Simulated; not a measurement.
# Nb2N2, PBE: a self-consistent calculation at fixed positions

Program: an electronic-structure code (development build), plane waves with its own PAW datasets. The cell is strained, with displaced atoms. It was generated, and needn't be a real material.

## Input

Lengths are in Å, energies in eV and positions fractional. Keys for the starting density, mixing and convergence are left out.

```yaml
crystal:
  lattice:
    - [-2.14283, 0.058465, 2.223712]
    - [2.083724, -0.016496, 2.164607]
    - [-0.074961, 4.362325, 0.041969]
  atoms:
    - { symbol: Nb, position: [0.032058, 0.022104, 0.518752] }
    - { symbol: Nb, position: [0.503947, 0.481617, 0.984131] }
    - { symbol: "N", position: [0.010191, 0.959696, 0.999595] }
    - { symbol: "N", position: [0.470598, 0.514701, 0.49726] }
kpoints:
  mp_grid: { grid: [6, 6, 4], shift: [0.0, 0.0, 0.0] }
magnetization:
  spin_polarized: false
scf:
  occupations: { method: fermi_dirac }
hamiltonian:
  pseudopotentials: { kind: paw }
  xc: pbe
basis:
  ecutwfc: 420
```

## Result

- Free energy: -9875.8501 eV per cell, -2468.9625 eV per atom (its zero depends on the PAW datasets)
- Energy extrapolated to zero smearing: -9875.8219 eV per cell
- Valence electrons: 36
- k-points at the start of the run: 76
- Spin: not polarised

Electrons near each atom are the smooth valence density's integral over a sphere (radii in Å: Nb 1.40, N 1.02). The spheres may overlap, only waves up to 11 Å⁻¹ are summed, and the values aren't ionic charges.

| Atom | Electrons |
|---|---|
| Nb 1 | 12.08 |
| Nb 2 | 12.00 |
| N 3 | 5.18 |
| N 4 | 5.21 |

Long-wave Fourier components of the smooth valence density, as its integral over the cell times exp(-iG·r), in electrons:

| h k l | d, Å | Re | Im |
|---|---|---|---|
| 0 0 1 | 4.360 | 0.02 | 2.00 |
| 1 0 0 | 3.084 | -0.08 | -2.12 |
| 0 1 0 | 3.002 | -0.12 | -0.57 |
| 1 0 1 | 2.564 | -5.07 | 1.79 |
| 0 1 -1 | 2.487 | -5.14 | 0.44 |
| 1 0 -1 | 2.474 | -4.94 | 1.41 |
| 0 1 1 | 2.459 | -4.69 | 0.73 |
| 1 1 0 | 2.193 | 13.4 | -0.40 |
| 0 0 2 | 2.180 | 13.3 | -0.06 |
| 1 -1 0 | 2.112 | 12.5 | -0.92 |
| 1 1 1 | 1.974 | 0.28 | 2.48 |
| 1 1 -1 | 1.945 | 0.04 | 0.95 |
| 1 -1 1 | 1.927 | 0.04 | -0.70 |
| 1 -1 -1 | 1.875 | -0.14 | -2.03 |

This state isn't known to be the ground state.
